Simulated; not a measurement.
# Li5F6Ga, a composed functional: a self-consistent calculation at fixed positions

Program: an electronic-structure code (development build), plane waves with its own PAW datasets. The cell is a known structure type with other elements put in, then strained and with its atoms displaced. It was generated, and needn't be a real material.

## Input

Lengths are in Å, energies in eV and positions fractional. Keys for the starting density, mixing and convergence are left out.

```yaml
crystal:
  lattice:
    - [2.622371, 4.508882, -0.084823]
    - [2.510674, -4.444051, 0.028774]
    - [1.814452, 0.083648, -4.82324]
  atoms:
    - { symbol: Li, position: [0.67619, 0.328561, 0.019274] }
    - { symbol: Li, position: [0.329626, 0.650486, 0.999476] }
    - { symbol: Li, position: [0.831445, 0.173283, 0.504311] }
    - { symbol: Li, position: [0.170827, 0.83381, 0.502704] }
    - { symbol: F, position: [0.612311, 0.916285, 0.231214] }
    - { symbol: F, position: [0.079666, 0.403996, 0.752648] }
    - { symbol: F, position: [0.383697, 0.068308, 0.777082] }
    - { symbol: F, position: [0.928756, 0.60231, 0.224624] }
    - { symbol: F, position: [0.759903, 0.770913, 0.766305] }
    - { symbol: F, position: [0.23616, 0.247083, 0.224264] }
    - { symbol: Li, position: [0.517954, 0.494493, 0.506711] }
    - { symbol: Ga, position: [0.997891, 0.984566, 0.989287] }
kpoints:
  mp_grid: { grid: [4, 4, 4], shift: [0.0, 0.5, 0.5] }
magnetization:
  spin_polarized: false
scf:
  occupations: { method: gaussian, width: 0.0166 }
  lower_state_search: "off"
hamiltonian:
  pseudopotentials: { kind: paw }
  xc: { exchange: r2scan, correlation: pbe }
basis:
  ecutwfc: 500
```

## Result

- Free energy: -9684.8208 eV per cell, -807.0684 eV per atom (its zero depends on the PAW datasets)
- Energy extrapolated to zero smearing: -9684.8208 eV per cell
- Valence electrons: 70
- k-points at the start of the run: 32
- Spin: not polarised

Electrons near each atom are the smooth valence density's integral over a sphere (radii in Å: Li 1.40, F 0.96, Ga 1.40). The spheres may overlap, only waves up to 11 Å⁻¹ are summed, and the values aren't ionic charges.

| Atom | Electrons |
|---|---|
| Li 1 | 3.22 |
| Li 2 | 3.36 |
| Li 3 | 3.04 |
| Li 4 | 2.97 |
| F 5 | 6.80 |
| F 6 | 6.79 |
| F 7 | 6.82 |
| F 8 | 6.81 |
| F 9 | 6.81 |
| F 10 | 6.79 |
| Li 11 | 3.00 |
| Ga 12 | 13.11 |

Long-wave Fourier components of the smooth valence density, as its integral over the cell times exp(-iG·r), in electrons:

| h k l | d, Å | Re | Im |
|---|---|---|---|
| 0 0 1 | 4.802 | 13.4 | 0.73 |
| 1 -1 0 | 4.474 | 10.6 | 0.09 |
| 1 0 0 | 4.245 | 11.2 | -0.04 |
| 0 1 0 | 4.194 | 9.96 | 1.38 |
| 1 0 1 | 3.887 | 9.71 | 0.41 |
| 0 1 1 | 3.783 | 9.01 | 2.46 |
| 1 -1 1 | 3.315 | 8.40 | -0.68 |
| 1 -1 -1 | 3.233 | 7.79 | -1.65 |
| 0 1 -1 | 2.768 | 7.24 | -0.37 |
| 1 0 -1 | 2.757 | 5.48 | -0.81 |
| 2 -1 0 | 2.548 | 4.04 | -0.39 |
| 1 1 1 | 2.539 | 5.25 | 1.88 |
| 1 -2 0 | 2.515 | 6.69 | -1.78 |
| 2 -1 1 | 2.481 | -12.5 | -2.09 |

This state isn't known to be the ground state.
